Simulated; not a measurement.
# Ba3OsTa2O9, r2SCAN: a self-consistent calculation at fixed positions

Program: an electronic-structure code (development build), plane waves with its own PAW datasets. The cell is a known structure type with other elements put in, at an estimated volume. It was generated, and needn't be a real material.

## Input

Lengths are in Å, energies in eV and positions fractional. Keys for the starting density, mixing and convergence are left out.

```yaml
crystal:
  lattice:
    - [5.706198, 0.0, 0.0]
    - [-2.853094, 4.941713, 0.0]
    - [0.0, 0.0, 7.014648]
  atoms:
    - { symbol: Ba, position: [0.33333, 0.66667, 0.6635] }
    - { symbol: Ba, position: [0.66667, 0.33333, 0.3365] }
    - { symbol: Ba, position: [0.0, 0.0, 0.0] }
    - { symbol: Os, position: [0.0, 0.0, 0.5] }
    - { symbol: Ta, position: [0.33333, 0.66667, 0.1774] }
    - { symbol: Ta, position: [0.66667, 0.33333, 0.8226] }
    - { symbol: O, position: [0.5, 0.0, 0.0] }
    - { symbol: O, position: [0.0, 0.5, 0.0] }
    - { symbol: O, position: [0.5, 0.5, 0.0] }
    - { symbol: O, position: [0.16954, 0.3391, 0.3257] }
    - { symbol: O, position: [0.6609, 0.83044, 0.3257] }
    - { symbol: O, position: [0.16956, 0.83046, 0.3257] }
    - { symbol: O, position: [0.3391, 0.16954, 0.6743] }
    - { symbol: O, position: [0.83044, 0.6609, 0.6743] }
    - { symbol: O, position: [0.83046, 0.16956, 0.6743] }
kpoints:
  mp_grid: { grid: [4, 4, 3], shift: [0.0, 0.0, 0.5] }
magnetization:
  spin_polarized: false
scf:
  occupations: { method: fermi_dirac }
  lower_state_search: "off"
hamiltonian:
  pseudopotentials: { kind: paw }
  xc: r2scan
basis:
  ecutwfc: 500
```

## Result

- Free energy: -54316.5721 eV per cell, -3621.1048 eV per atom (its zero depends on the PAW datasets)
- Energy extrapolated to zero smearing: -54316.5710 eV per cell
- Valence electrons: 126
- k-points at the start of the run: 9
- Spin: not polarised

Electrons near each atom are the smooth valence density's integral over a sphere (radii in Å: Ba 1.40, Os 1.40, Ta 1.40, O 0.95). The spheres may overlap, only waves up to 11 Å⁻¹ are summed, and the values aren't ionic charges.

| Atom | Electrons |
|---|---|
| Ba 1 | 7.42 |
| Ba 2 | 7.42 |
| Ba 3 | 7.43 |
| Os 4 | 15.15 |
| Ta 5 | 12.01 |
| Ta 6 | 12.01 |
| O 7 | 5.80 |
| O 8 | 5.80 |
| O 9 | 5.80 |
| O 10 | 5.81 |
| O 11 | 5.81 |
| O 12 | 5.81 |
| O 13 | 5.81 |
| O 14 | 5.81 |
| O 15 | 5.81 |

Long-wave Fourier components of the smooth valence density, as its integral over the cell times exp(-iG·r), in electrons:

| h k l | d, Å | Re | Im |
|---|---|---|---|
| 0 0 1 | 7.015 | -3.23 | 0.00 |
| 0 1 0 | 4.942 | 2.40 | 0.00 |
| 1 0 0 | 4.942 | 2.40 | 0.00 |
| 1 -1 0 | 4.942 | 2.40 | 0.00 |
| 0 1 1 | 4.040 | -0.74 | 0.00 |
| 0 1 -1 | 4.040 | -28.1 | 0.00 |
| 1 0 1 | 4.040 | -28.1 | 0.00 |
| 1 0 -1 | 4.040 | -0.74 | 0.00 |
| 1 -1 1 | 4.040 | -0.74 | 0.00 |
| 1 -1 -1 | 4.040 | -28.1 | 0.00 |
| 0 0 2 | 3.507 | -0.90 | 0.00 |
| 0 1 2 | 2.860 | 17.0 | 0.00 |
| 0 1 -2 | 2.860 | 3.71 | 0.00 |
| 1 0 2 | 2.860 | 3.71 | 0.00 |

This state isn't known to be the ground state.
